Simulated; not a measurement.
# La6Tl2S6, revPBE: a self-consistent calculation at fixed positions

Program: an electronic-structure code (development build), plane waves with its own PAW datasets. The cell is a known structure type with other elements put in, at an estimated volume. It was generated, and needn't be a real material.

## Input

Lengths are in Å, energies in eV and positions fractional. Keys for the starting density, mixing and convergence are left out.

```yaml
crystal:
  lattice:
    - [0.0, 4.474155, 0.0]
    - [7.551022, -2.237077, 0.0]
    - [-1.121503, 2.237077, -11.81711]
  atoms:
    - { symbol: La, position: [0.61891, 0.79292, 0.5551] }
    - { symbol: La, position: [0.38109, 0.20708, 0.4449] }
    - { symbol: La, position: [0.62741, 0.35633, 0.10151] }
    - { symbol: La, position: [0.37259, 0.64367, 0.89849] }
    - { symbol: La, position: [0.15413, 0.10214, 0.79388] }
    - { symbol: La, position: [0.84587, 0.89786, 0.20612] }
    - { symbol: Tl, position: [0.12196, 0.56169, 0.31777] }
    - { symbol: Tl, position: [0.87804, 0.43831, 0.68223] }
    - { symbol: S, position: [0.1891, 0.9672, 0.589] }
    - { symbol: S, position: [0.8109, 0.0328, 0.411] }
    - { symbol: S, position: [0.4367, 0.0751, 0.2017] }
    - { symbol: S, position: [0.5633, 0.9249, 0.7983] }
    - { symbol: S, position: [0.1614, 0.3105, 0.9877] }
    - { symbol: S, position: [0.8386, 0.6895, 0.0123] }
kpoints:
  mp_grid: { grid: [4, 3, 2], shift: [0.5, 0.0, 0.0] }
magnetization:
  spin_polarized: false
scf:
  occupations: { method: fermi_dirac, width: 0.0325 }
  lower_state_search: "off"
hamiltonian:
  pseudopotentials: { kind: paw }
  xc: revpbe
basis:
  ecutwfc: 420
```

## Result

- Free energy: -65895.9558 eV per cell, -4706.8540 eV per atom (its zero depends on the PAW datasets)
- Energy extrapolated to zero smearing: -65895.9402 eV per cell
- Valence electrons: 128
- k-points at the start of the run: 12
- Spin: not polarised

Electrons near each atom are the smooth valence density's integral over a sphere (radii in Å: La 1.40, Tl 1.40, S 1.32). The spheres may overlap, only waves up to 11 Å⁻¹ are summed, and the values aren't ionic charges.

| Atom | Electrons |
|---|---|
| La 1 | 8.34 |
| La 2 | 8.34 |
| La 3 | 8.40 |
| La 4 | 8.40 |
| La 5 | 8.43 |
| La 6 | 8.43 |
| Tl 7 | 11.25 |
| Tl 8 | 11.25 |
| S 9 | 5.72 |
| S 10 | 5.72 |
| S 11 | 5.64 |
| S 12 | 5.64 |
| S 13 | 5.61 |
| S 14 | 5.61 |

Long-wave Fourier components of the smooth valence density, as its integral over the cell times exp(-iG·r), in electrons:

| h k l | d, Å | Re | Im |
|---|---|---|---|
| 0 0 1 | 11.817 | -2.47 | 0.00 |
| 0 1 0 | 7.517 | 2.47 | 0.00 |
| 0 1 -1 | 6.633 | -9.35 | 0.00 |
| 0 1 1 | 6.088 | -10.5 | 0.00 |
| 0 0 2 | 5.909 | -5.16 | 0.00 |
| 0 1 -2 | 4.875 | -0.56 | 0.00 |
| 0 1 2 | 4.446 | -5.41 | 0.00 |
| 1 0 0 | 4.239 | 2.49 | 0.00 |
| 1 -1 1 | 4.239 | 2.48 | 0.00 |
| 1 0 1 | 4.200 | -0.29 | 0.00 |
| 1 -1 0 | 4.200 | -0.29 | 0.00 |
| 0 0 3 | 3.939 | 0.66 | 0.00 |
| 1 0 -1 | 3.810 | -4.20 | 0.00 |
| 1 -1 2 | 3.810 | -4.20 | 0.00 |

This state isn't known to be the ground state.
